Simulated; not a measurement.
# Ba2N2Zn, r2SCAN: a self-consistent calculation at fixed positions

Program: an electronic-structure code (development build), plane waves with its own PAW datasets. The cell is a crystal's, with a point defect. It was generated, and needn't be a real material.

## Input

Lengths are in Å, energies in eV and positions fractional. Keys for the starting density, mixing and convergence are left out.

```yaml
crystal:
  lattice:
    - [-0.008747, 4.028128, 0.003206]
    - [4.056539, -0.008747, -0.00462]
    - [2.031159, 2.00465, -6.410526]
  atoms:
    - { symbol: Ba, position: [0.377043, 0.368319, 0.309023] }
    - { symbol: Ba, position: [0.682167, 0.669761, 0.691123] }
    - { symbol: "N", position: [0.020198, 0.973401, 0.985991] }
    - { symbol: "N", position: [0.182852, 0.098063, 0.712711] }
    - { symbol: Zn, position: [0.869981, 0.898442, 0.267025] }
kpoints:
  mp_grid: { grid: [5, 5, 3], shift: [0.0, 0.0, 0.5] }
magnetization:
  spin_polarized: false
scf:
  occupations: { method: fermi_dirac }
hamiltonian:
  pseudopotentials: { kind: paw }
  xc: r2scan
basis:
  ecutwfc: 500
```

## Result

- Free energy: -16021.8038 eV per cell, -3204.3608 eV per atom (its zero depends on the PAW datasets)
- Energy extrapolated to zero smearing: -16021.7833 eV per cell
- Valence electrons: 42
- k-points at the start of the run: 38
- Spin: not polarised

Electrons near each atom are the smooth valence density's integral over a sphere (radii in Å: Ba 1.40, N 1.02, Zn 1.40). The spheres may overlap, only waves up to 11 Å⁻¹ are summed, and the values aren't ionic charges.

| Atom | Electrons |
|---|---|
| Ba 1 | 7.51 |
| Ba 2 | 7.47 |
| N 3 | 4.63 |
| N 4 | 4.65 |
| Zn 5 | 11.99 |

Long-wave Fourier components of the smooth valence density, as the integral over the cell of the density times exp(-iG·r), in electrons:

| h k l | d, Å | Re | Im |
|---|---|---|---|
| 0 0 1 | 6.410 | -3.15 | -5.85 |
| 0 1 1 | 3.870 | 4.80 | -2.88 |
| 0 1 0 | 3.865 | 9.16 | 4.78 |
| 1 0 0 | 3.845 | 6.53 | 3.88 |
| 1 0 1 | 3.841 | 8.00 | -3.96 |
| 0 0 2 | 3.205 | -13.9 | 0.72 |
| 0 1 2 | 2.945 | -1.44 | -2.65 |
| 0 1 -1 | 2.939 | 1.25 | 3.51 |
| 1 0 -1 | 2.933 | -0.56 | 2.60 |
| 1 0 2 | 2.929 | -0.04 | -3.69 |
| 1 -1 0 | 2.865 | 20.2 | -1.50 |
| 1 1 1 | 2.852 | 20.3 | -3.15 |
| 1 -1 -1 | 2.618 | -3.67 | 4.44 |
| 1 -1 1 | 2.613 | 2.29 | -5.43 |

This state isn't known to be the ground state.
